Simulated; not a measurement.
# Br4Cu4Hg4Se4, r2SCAN: a self-consistent calculation at fixed positions

Program: an electronic-structure code (development build), plane waves with its own PAW datasets. The cell is a crystal's, with a point defect. It was generated, and needn't be a real material.

## Input

Lengths are in Å, energies in eV and positions fractional. Keys for the starting density, mixing and convergence are left out.

```yaml
crystal:
  lattice:
    - [10.06146, 0.008456, 0.124387]
    - [0.003574, 4.270648, 0.07056]
    - [0.112864, 0.151462, 9.263083]
  atoms:
    - { symbol: Br, position: [0.25839, 0.999727, 0.464346] }
    - { symbol: Br, position: [0.751575, 0.010523, 0.53371] }
    - { symbol: Cu, position: [0.093974, 0.99551, 0.216726] }
    - { symbol: Cu, position: [0.407107, 0.024281, 0.210526] }
    - { symbol: Cu, position: [0.591189, 0.999213, 0.769637] }
    - { symbol: Cu, position: [0.904527, 0.014665, 0.779103] }
    - { symbol: Br, position: [0.248065, 0.000236, 0.023469] }
    - { symbol: Hg, position: [0.747438, 0.993666, 0.976031] }
    - { symbol: Se, position: [0.006341, 0.505342, 0.767993] }
    - { symbol: Se, position: [0.488928, 0.492788, 0.772137] }
    - { symbol: Se, position: [0.512838, 0.500633, 0.232749] }
    - { symbol: Se, position: [0.99915, 0.50436, 0.232728] }
    - { symbol: Hg, position: [0.250922, 0.508352, 0.779079] }
    - { symbol: Br, position: [0.740838, 0.498813, 0.221248] }
    - { symbol: Hg, position: [0.000817, 0.504718, 0.493451] }
    - { symbol: Hg, position: [0.503565, 0.487166, 0.502859] }
kpoints:
  mp_grid: { grid: [2, 4, 2], shift: [0.5, 0.5, 0.0] }
magnetization:
  spin_polarized: false
scf:
  occupations: { method: fermi_dirac, width: 0.0233 }
  lower_state_search: "off"
hamiltonian:
  pseudopotentials: { kind: paw }
  xc: r2scan
basis:
  ecutwfc: 500
```

## Result

- Free energy: -114923.3188 eV per cell, -7182.7074 eV per atom (its zero depends on the PAW datasets)
- Energy extrapolated to zero smearing: -114923.3188 eV per cell
- Valence electrons: 248
- k-points at the start of the run: 8
- Spin: not polarised

Electrons near each atom are the smooth valence density's integral over a sphere (radii in Å: Br 1.40, Cu 1.40, Hg 1.40, Se 1.40). The spheres may overlap, only waves up to 11 Å⁻¹ are summed, and the values aren't ionic charges.

| Atom | Electrons |
|---|---|
| Br 1 | 6.06 |
| Br 2 | 6.07 |
| Cu 3 | 18.63 |
| Cu 4 | 18.52 |
| Cu 5 | 18.55 |
| Cu 6 | 18.61 |
| Br 7 | 6.21 |
| Hg 8 | 18.64 |
| Se 9 | 15.21 |
| Se 10 | 15.28 |
| Se 11 | 15.28 |
| Se 12 | 15.23 |
| Hg 13 | 18.64 |
| Br 14 | 6.19 |
| Hg 15 | 18.60 |
| Hg 16 | 18.60 |

Long-wave Fourier components of the smooth valence density, as the integral over the cell of the density times exp(-iG·r), in electrons:

| h k l | d, Å | Re | Im |
|---|---|---|---|
| 1 0 0 | 10.059 | -1.20 | -0.09 |
| 0 0 1 | 9.257 | 0.40 | 14.1 |
| 1 0 1 | 6.896 | -18.9 | 6.59 |
| 1 0 -1 | 6.730 | 18.6 | 9.17 |
| 2 0 0 | 5.030 | 60.3 | -2.27 |
| 0 0 2 | 4.629 | -72.4 | 4.62 |
| 2 0 1 | 4.466 | -39.2 | -11.9 |
| 2 0 -1 | 4.375 | -31.5 | 13.9 |
| 0 1 0 | 4.269 | -7.99 | -2.92 |
| 1 0 2 | 4.245 | -8.12 | 23.9 |
| 1 0 -2 | 4.166 | 8.00 | 16.8 |
| 1 1 0 | 3.931 | -0.23 | 25.8 |
| 1 -1 0 | 3.928 | -0.62 | 17.7 |
| 0 1 1 | 3.926 | 42.6 | -7.04 |

This state isn't known to be the ground state.
